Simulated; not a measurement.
# Ba2Cd2Sb2S2, a composed functional: a self-consistent calculation at fixed positions

Program: an electronic-structure code (development build), plane waves with its own PAW datasets. The cell is a known structure type with other elements put in, at an estimated volume. It was generated, and needn't be a real material.

## Input

Lengths are in Å, energies in eV and positions fractional. Keys for the starting density, mixing and convergence are left out.

```yaml
crystal:
  lattice:
    - [4.770428, 0.0, 0.0]
    - [0.0, 4.770428, 0.0]
    - [0.0, 0.0, 10.146745]
  atoms:
    - { symbol: Ba, position: [0.25, 0.25, 0.35865] }
    - { symbol: Ba, position: [0.75, 0.75, 0.64135] }
    - { symbol: Cd, position: [0.25, 0.75, 0.0] }
    - { symbol: Cd, position: [0.75, 0.25, 0.0] }
    - { symbol: Sb, position: [0.25, 0.25, 0.81486] }
    - { symbol: Sb, position: [0.75, 0.75, 0.18514] }
    - { symbol: S, position: [0.25, 0.75, 0.5] }
    - { symbol: S, position: [0.75, 0.25, 0.5] }
kpoints:
  mp_grid: { grid: [4, 4, 2], shift: [0.5, 0.5, 0.5] }
magnetization:
  spin_polarized: false
scf:
  occupations: { method: fermi_dirac }
  lower_state_search: "off"
hamiltonian:
  pseudopotentials: { kind: paw }
  xc: { exchange: b88, correlation: none }
basis:
  ecutwfc: 420
```

## Result

- Free energy: -42828.5196 eV per cell, -5353.5650 eV per atom (its zero depends on the PAW datasets)
- Energy extrapolated to zero smearing: -42828.4154 eV per cell
- Valence electrons: 102
- k-points at the start of the run: 3
- Spin: not polarised

Electrons near each atom are the smooth valence density's integral over a sphere (radii in Å: Ba 1.40, Cd 1.40, Sb 1.40, S 1.32). The spheres may overlap, only waves up to 11 Å⁻¹ are summed, and the values aren't ionic charges.

| Atom | Electrons |
|---|---|
| Ba 1 | 7.52 |
| Ba 2 | 7.52 |
| Cd 3 | 18.67 |
| Cd 4 | 18.67 |
| Sb 5 | 13.06 |
| Sb 6 | 13.06 |
| S 7 | 5.44 |
| S 8 | 5.44 |

Long-wave Fourier components of the smooth valence density, as its integral over the cell times exp(-iG·r), in electrons:

| h k l | d, Å | Re | Im |
|---|---|---|---|
| 0 0 1 | 10.147 | 27.0 | 0.00 |
| 0 0 2 | 5.073 | 24.2 | 0.00 |
| 0 1 1 | 4.317 | 12.0 | 0.00 |
| 0 1 -1 | 4.317 | -12.0 | 0.00 |
| 1 0 1 | 4.317 | 12.0 | 0.00 |
| 1 0 -1 | 4.317 | -12.0 | 0.00 |
| 0 1 2 | 3.475 | 23.1 | 0.00 |
| 0 1 -2 | 3.475 | -23.1 | 0.00 |
| 1 0 2 | 3.475 | 23.1 | 0.00 |
| 1 0 -2 | 3.475 | -23.1 | 0.00 |
| 0 0 3 | 3.382 | 11.7 | 0.00 |
| 1 1 0 | 3.373 | 7.63 | 0.00 |
| 1 -1 0 | 3.373 | -7.63 | 0.00 |
| 1 1 1 | 3.201 | 19.4 | 0.00 |

This state isn't known to be the ground state.
